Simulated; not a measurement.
# SnZrPd2, PBE: a self-consistent calculation at fixed positions

Program: an electronic-structure code (development build), plane waves with its own PAW datasets. The cell is a known structure type with other elements put in, then strained and with its atoms displaced. It was generated, and needn't be a real material.

## Input

Lengths are in Å, energies in eV and positions fractional. Keys for the starting density, mixing and convergence are left out.

```yaml
crystal:
  lattice:
    - [-0.016542, 3.284704, 3.289816]
    - [2.989415, 0.041399, 3.231875]
    - [3.093447, 3.330794, -0.062633]
  atoms:
    - { symbol: Sn, position: [0.530296, 0.448347, 0.503697] }
    - { symbol: Zr, position: [0.012107, 0.993785, 0.967253] }
    - { symbol: Pd, position: [0.287955, 0.252666, 0.235062] }
    - { symbol: Pd, position: [0.759749, 0.702498, 0.777138] }
kpoints:
  mp_grid: { grid: [5, 5, 5], shift: [0.0, 0.5, 0.0] }
magnetization:
  spin_polarized: false
scf:
  occupations: { method: fermi_dirac }
  lower_state_search: "off"
hamiltonian:
  pseudopotentials: { kind: paw }
  xc: pbe
basis:
  ecutwfc: 420
```

## Result

- Free energy: -24155.9705 eV per cell, -6038.9926 eV per atom (its zero depends on the PAW datasets)
- Energy extrapolated to zero smearing: -24155.9422 eV per cell
- Valence electrons: 62
- k-points at the start of the run: 63
- Spin: not polarised

Electrons near each atom are the smooth valence density's integral over a sphere (radii in Å: Sn 1.40, Zr 1.40, Pd 1.40). The spheres may overlap, only waves up to 11 Å⁻¹ are summed, and the values aren't ionic charges.

| Atom | Electrons |
|---|---|
| Sn 1 | 12.55 |
| Zr 2 | 10.24 |
| Pd 3 | 17.60 |
| Pd 4 | 17.62 |

Long-wave Fourier components of the smooth valence density, as the integral over the cell of the density times exp(-iG·r), in electrons:

| h k l | d, Å | Re | Im |
|---|---|---|---|
| 0 0 1 | 3.783 | 1.18 | 1.62 |
| 1 0 0 | 3.709 | -4.46 | 1.61 |
| 1 1 1 | 3.683 | 0.76 | 0.04 |
| 0 1 0 | 3.618 | -5.90 | -3.32 |
| 1 1 0 | 3.290 | -8.95 | 1.16 |
| 1 0 1 | 3.286 | -9.42 | 3.69 |
| 0 1 1 | 3.047 | -9.83 | 1.51 |
| 0 1 -1 | 2.326 | 27.1 | 4.56 |
| 2 1 1 | 2.324 | 27.8 | -3.61 |
| 1 0 -1 | 2.279 | 27.0 | -4.05 |
| 1 1 2 | 2.266 | 27.3 | 0.47 |
| 1 -1 0 | 2.204 | 25.0 | -8.17 |
| 1 2 1 | 2.195 | 25.1 | 4.74 |
| 1 1 -1 | 1.997 | -7.55 | -1.73 |

This state isn't known to be the ground state.
